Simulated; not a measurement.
# Sb2Te2U2, r2SCAN with spin-orbit coupling: a self-consistent calculation at fixed positions

Program: an electronic-structure code (development build), plane waves with its own PAW datasets. The cell is a known structure type with other elements put in, at an estimated volume. It was generated, and needn't be a real material.

## Input

Lengths are in Å, energies in eV and positions fractional. Keys for the starting density, mixing and convergence are left out.

```yaml
crystal:
  lattice:
    - [7.156204, 0.0, 0.0]
    - [0.386756, 5.639032, 3.716537]
    - [-1.113759, -0.960198, 3.716537]
  atoms:
    - { symbol: Sb, position: [0.75337, 0.51507, 0.61913] }
    - { symbol: Sb, position: [0.24663, 0.48493, 0.38087] }
    - { symbol: Te, position: [0.09445, 0.25352, 0.92048] }
    - { symbol: Te, position: [0.90555, 0.74648, 0.07952] }
    - { symbol: U, position: [0.63647, 0.20036, 0.21804] }
    - { symbol: U, position: [0.36353, 0.79964, 0.78196] }
kpoints:
  mp_grid: { grid: [3, 3, 5], shift: [0.0, 0.5, 0.0] }
magnetization:
  noncollinear: true
  spin_orbit: true
scf:
  occupations: { method: fermi_dirac, width: 0.0223 }
hamiltonian:
  pseudopotentials: { kind: paw_fr }
  xc: r2scan
basis:
  ecutwfc: 500
```

## Result

- Free energy: -55076.8698 eV per cell, -9179.4783 eV per atom (its zero depends on the PAW datasets)
- Energy extrapolated to zero smearing: -55076.8447 eV per cell
- Valence electrons: 90
- k-points at the start of the run: 23
- Spin: spinor wavefunctions, with every site's spin moment under 0.01 μB

Electrons near each atom are the smooth valence density's integral over a sphere (radii in Å: Sb 1.40, Te 1.40, U 1.40). The spheres may overlap, only waves up to 11 Å⁻¹ are summed, and the values aren't ionic charges.

| Atom | Electrons |
|---|---|
| Sb 1 | 13.36 |
| Sb 2 | 13.36 |
| Te 3 | 14.24 |
| Te 4 | 14.24 |
| U 5 | 10.74 |
| U 6 | 10.74 |

Long-wave Fourier components of the smooth valence density, as the integral over the cell of the density times exp(-iG·r), in electrons:

| h k l | d, Å | Re | Im |
|---|---|---|---|
| 1 0 0 | 6.793 | 9.06 | 0.00 |
| 0 1 0 | 6.389 | -19.9 | 0.00 |
| 1 1 0 | 5.053 | -7.53 | 0.00 |
| 1 -1 0 | 4.337 | -1.03 | 0.00 |
| 1 0 -1 | 3.717 | 11.4 | 0.00 |
| 0 1 1 | 3.716 | 11.4 | 0.00 |
| 0 0 1 | 3.632 | 6.96 | 0.00 |
| 1 -1 -1 | 3.629 | 6.95 | 0.00 |
| 2 0 0 | 3.397 | -13.5 | 0.00 |
| 2 1 0 | 3.208 | -11.8 | 0.00 |
| 0 2 0 | 3.195 | -11.1 | 0.00 |
| 1 2 0 | 3.076 | -0.97 | 0.00 |
| 1 1 1 | 2.986 | 21.4 | 0.00 |
| 2 0 -1 | 2.984 | 21.3 | 0.00 |

This state isn't known to be the ground state. An open f shell has many self-consistent states, and a run often ends in a higher one.
